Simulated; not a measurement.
# Ba4Cu4Sb4O4, PBE +U: a self-consistent calculation at fixed positions

Program: an electronic-structure code (development build), plane waves with its own PAW datasets. The cell is a known structure type with other elements put in, at an estimated volume. It was generated, and needn't be a real material.

## Input

Lengths are in Å, energies in eV and positions fractional. Keys for the starting density, mixing and convergence are left out.

```yaml
crystal:
  lattice:
    - [4.34115699, 0.0, 9.23367994]
    - [0.0, 4.34115699, 0.0]
    - [4.34115699, 0.0, -9.23367994]
  atoms:
    - { symbol: Ba, position: [0.304325, 0.25, 0.945675] }
    - { symbol: Ba, position: [0.804325, 0.25, 0.445675] }
    - { symbol: Ba, position: [0.195675, 0.75, 0.554325] }
    - { symbol: Ba, position: [0.695675, 0.75, 0.054325] }
    - { symbol: Cu, position: [0.125, 0.75, 0.125] }
    - { symbol: Cu, position: [0.625, 0.75, 0.625] }
    - { symbol: Cu, position: [0.375, 0.25, 0.375] }
    - { symbol: Cu, position: [0.875, 0.25, 0.875] }
    - { symbol: Sb, position: [0.03243, 0.25, 0.21757] }
    - { symbol: Sb, position: [0.53243, 0.25, 0.71757] }
    - { symbol: Sb, position: [0.46757, 0.75, 0.28243] }
    - { symbol: Sb, position: [0.96757, 0.75, 0.78243] }
    - { symbol: O, position: [0.375, 0.75, 0.875] }
    - { symbol: O, position: [0.875, 0.75, 0.375] }
    - { symbol: O, position: [0.125, 0.25, 0.625] }
    - { symbol: O, position: [0.625, 0.25, 0.125] }
kpoints:
  mp_grid: { grid: [3, 4, 3], shift: [0.5, 0.0, 0.5] }
magnetization:
  spin_polarized: true
scf:
  occupations: { method: fermi_dirac }
hamiltonian:
  pseudopotentials: { kind: paw }
  xc: pbe
  hubbard: { projectors: atomic, sites: [{ species: Cu, l: d, u_eff: 3.13 }] }
basis:
  ecutwfc: 420
```

## Result

- Free energy: -78510.3504 eV per cell, -4906.8969 eV per atom (its zero depends on the PAW datasets)
- Energy extrapolated to zero smearing: -78510.1388 eV per cell
- Valence electrons: 200
- k-points at the start of the run: 12
- Spin: collinear, with every site's spin moment under 0.01 μB

Electrons near each atom are the smooth valence density's integral over a sphere (radii in Å: Ba 1.40, Cu 1.40, Sb 1.40, O 0.95). The spheres may overlap, only waves up to 11 Å⁻¹ are summed, and the values aren't ionic charges.

| Atom | Electrons |
|---|---|
| Ba 1 | 7.48 |
| Ba 2 | 7.48 |
| Ba 3 | 7.48 |
| Ba 4 | 7.48 |
| Cu 5 | 18.32 |
| Cu 6 | 18.32 |
| Cu 7 | 18.32 |
| Cu 8 | 18.32 |
| Sb 9 | 13.02 |
| Sb 10 | 13.02 |
| Sb 11 | 13.02 |
| Sb 12 | 13.02 |
| O 13 | 5.54 |
| O 14 | 5.54 |
| O 15 | 5.54 |
| O 16 | 5.54 |

Long-wave Fourier components of the smooth valence density, as its integral over the cell times exp(-iG·r), in electrons:

| h k l | d, Å | Re | Im |
|---|---|---|---|
| 1 0 -1 | 9.234 | 49.9 | 0.00 |
| 2 0 -2 | 4.617 | 52.3 | 0.00 |
| 0 0 2 | 3.929 | -23.0 | 0.00 |
| 1 1 -1 | 3.929 | 23.0 | 0.00 |
| 1 -1 -1 | 3.929 | -23.0 | 0.00 |
| 2 0 0 | 3.929 | 23.0 | 0.00 |
| 1 0 -3 | 3.163 | -41.7 | 0.00 |
| 2 1 -2 | 3.163 | 41.8 | 0.00 |
| 2 -1 -2 | 3.163 | -41.8 | 0.00 |
| 3 0 -1 | 3.163 | 41.7 | 0.00 |
| 3 0 -3 | 3.078 | 19.3 | 0.00 |
| 1 1 1 | 3.070 | 26.9 | 0.00 |
| 1 -1 1 | 3.070 | -26.9 | 0.00 |
| 0 1 2 | 2.913 | 34.2 | 0.00 |

This state isn't known to be the ground state.
